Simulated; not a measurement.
# F6FeNb, r2SCAN: a self-consistent calculation at fixed positions

Program: an electronic-structure code (development build), plane waves with its own PAW datasets. The cell is strained, with displaced atoms. It was generated, and needn't be a real material.

## Input

Lengths are in Å, energies in eV and positions fractional. Keys for the starting density, mixing and convergence are left out.

```yaml
crystal:
  lattice:
    - [5.48077, 0.07697, -0.035439]
    - [-2.673727, 4.856205, -0.022143]
    - [-2.748835, 1.553243, 4.669517]
  atoms:
    - { symbol: F, position: [0.330051, 0.249331, 0.246167] }
    - { symbol: F, position: [0.739522, 0.834977, 0.253875] }
    - { symbol: F, position: [0.175304, 0.638657, 0.284494] }
    - { symbol: F, position: [0.63221, 0.728346, 0.732608] }
    - { symbol: F, position: [0.285735, 0.183585, 0.752363] }
    - { symbol: F, position: [0.827608, 0.355074, 0.745023] }
    - { symbol: Fe, position: [0.996595, 0.995424, 0.00031] }
    - { symbol: Nb, position: [0.489933, 0.507364, 0.488091] }
kpoints:
  mp_grid: { grid: [4, 4, 4], shift: [0.0, 0.0, 0.0] }
magnetization:
  spin_polarized: true
scf:
  occupations: { method: fermi_dirac }
hamiltonian:
  pseudopotentials: { kind: paw }
  xc: r2scan
basis:
  ecutwfc: 500
```

## Result

- Free energy: -13913.4675 eV per cell, -1739.1834 eV per atom (its zero depends on the PAW datasets)
- Energy extrapolated to zero smearing: -13913.4434 eV per cell
- Valence electrons: 71
- k-points at the start of the run: 36
- Spin: collinear
- Total spin moment of the cell: about -3.0 μB

Electrons near each atom are the smooth valence density's integral over a sphere (radii in Å: F 0.96, Fe 1.40, Nb 1.40). The spheres may overlap, only waves up to 11 Å⁻¹ are summed, and the values aren't ionic charges. The spin moments are the program's own, from other spheres that don't overlap.

| Atom | Electrons | Spin moment, μB |
|---|---|---|
| F 1 | 6.76 | -0.02 |
| F 2 | 6.76 | -0.01 |
| F 3 | 6.83 | -0.03 |
| F 4 | 6.79 | 0.01 |
| F 5 | 6.76 | 0.00 |
| F 6 | 6.76 | -0.03 |
| Fe 7 | 15.00 | -3.40 |
| Nb 8 | 12.07 | 0.36 |

Long-wave Fourier components of the smooth valence density, as its integral over the cell times exp(-iG·r), in electrons:

| h k l | d, Å | Re | Im |
|---|---|---|---|
| 0 0 1 | 4.664 | 1.98 | -0.55 |
| 0 1 0 | 4.642 | 1.18 | 0.17 |
| 1 0 0 | 4.545 | 0.82 | -1.05 |
| 1 -1 -1 | 4.481 | 1.99 | -0.48 |
| 1 0 -1 | 4.016 | 29.3 | 2.30 |
| 0 1 1 | 3.979 | 30.1 | -2.77 |
| 1 -1 0 | 3.910 | 29.3 | 1.44 |
| 0 1 -1 | 2.868 | 11.0 | -0.84 |
| 1 1 0 | 2.837 | 3.43 | 0.53 |
| 1 -1 -2 | 2.816 | 9.42 | 2.03 |
| 1 0 1 | 2.809 | 9.43 | -0.47 |
| 1 -2 -1 | 2.769 | 4.53 | 0.90 |
| 2 -1 -1 | 2.739 | 4.14 | 1.31 |
| 1 1 -1 | 2.447 | -13.1 | -0.46 |

This state isn't known to be the ground state.
